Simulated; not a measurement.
# Sr2CuO2, a composed functional: a self-consistent calculation at fixed positions

Program: an electronic-structure code (development build), plane waves with its own PAW datasets. The cell is a crystal's, with a point defect. It was generated, and needn't be a real material.

## Input

Lengths are in Å, energies in eV and positions fractional. Keys for the starting density, mixing and convergence are left out.

```yaml
crystal:
  lattice:
    - [0.052619, -0.005989, 3.400633]
    - [0.023828, -3.91156, 0.006723]
    - [6.322521, 1.920134, -1.607891]
  atoms:
    - { symbol: Sr, position: [0.333827, 0.847764, 0.687214] }
    - { symbol: Sr, position: [0.676932, 0.149724, 0.310509] }
    - { symbol: Cu, position: [0.957451, 0.499686, 0.009889] }
    - { symbol: O, position: [0.825425, 0.322944, 0.683377] }
    - { symbol: O, position: [0.973903, 0.971142, 0.996319] }
kpoints:
  mp_grid: { grid: [5, 5, 3], shift: [0.5, 0.5, 0.5] }
magnetization:
  spin_polarized: false
scf:
  occupations: { method: fermi_dirac }
  lower_state_search: "off"
hamiltonian:
  pseudopotentials: { kind: paw }
  xc: { exchange: b88, correlation: pbe }
basis:
  ecutwfc: 420
```

## Result

- Free energy: -14888.5903 eV per cell, -2977.7181 eV per atom (its zero depends on the PAW datasets)
- Energy extrapolated to zero smearing: -14888.5699 eV per cell
- Valence electrons: 51
- k-points at the start of the run: 38
- Spin: not polarised

Electrons near each atom are the smooth valence density's integral over a sphere (radii in Å: Sr 1.40, Cu 1.40, O 0.95). The spheres may overlap, only waves up to 11 Å⁻¹ are summed, and the values aren't ionic charges.

| Atom | Electrons |
|---|---|
| Sr 1 | 8.15 |
| Sr 2 | 8.20 |
| Cu 3 | 18.81 |
| O 4 | 5.66 |
| O 5 | 5.66 |

Long-wave Fourier components of the smooth valence density, as its integral over the cell times exp(-iG·r), in electrons:

| h k l | d, Å | Re | Im |
|---|---|---|---|
| 0 0 1 | 6.358 | 15.0 | 4.20 |
| 0 1 0 | 3.751 | -6.33 | -3.57 |
| 0 1 -1 | 3.726 | -7.88 | 3.62 |
| 1 0 0 | 3.309 | 16.6 | 9.28 |
| 1 0 -1 | 3.259 | 15.4 | 2.06 |
| 0 0 2 | 3.179 | 9.00 | -5.44 |
| 0 1 1 | 2.892 | -14.0 | 1.60 |
| 0 1 -2 | 2.857 | -14.0 | -0.07 |
| 1 0 1 | 2.692 | 21.4 | 3.49 |
| 1 0 -2 | 2.613 | 19.9 | 4.35 |
| 1 1 -1 | 2.570 | -20.5 | -3.78 |
| 1 -1 0 | 2.562 | -20.6 | -3.22 |
| 1 1 0 | 2.409 | -3.61 | -5.22 |
| 1 -1 1 | 2.389 | -4.03 | -6.09 |

This state isn't known to be the ground state.
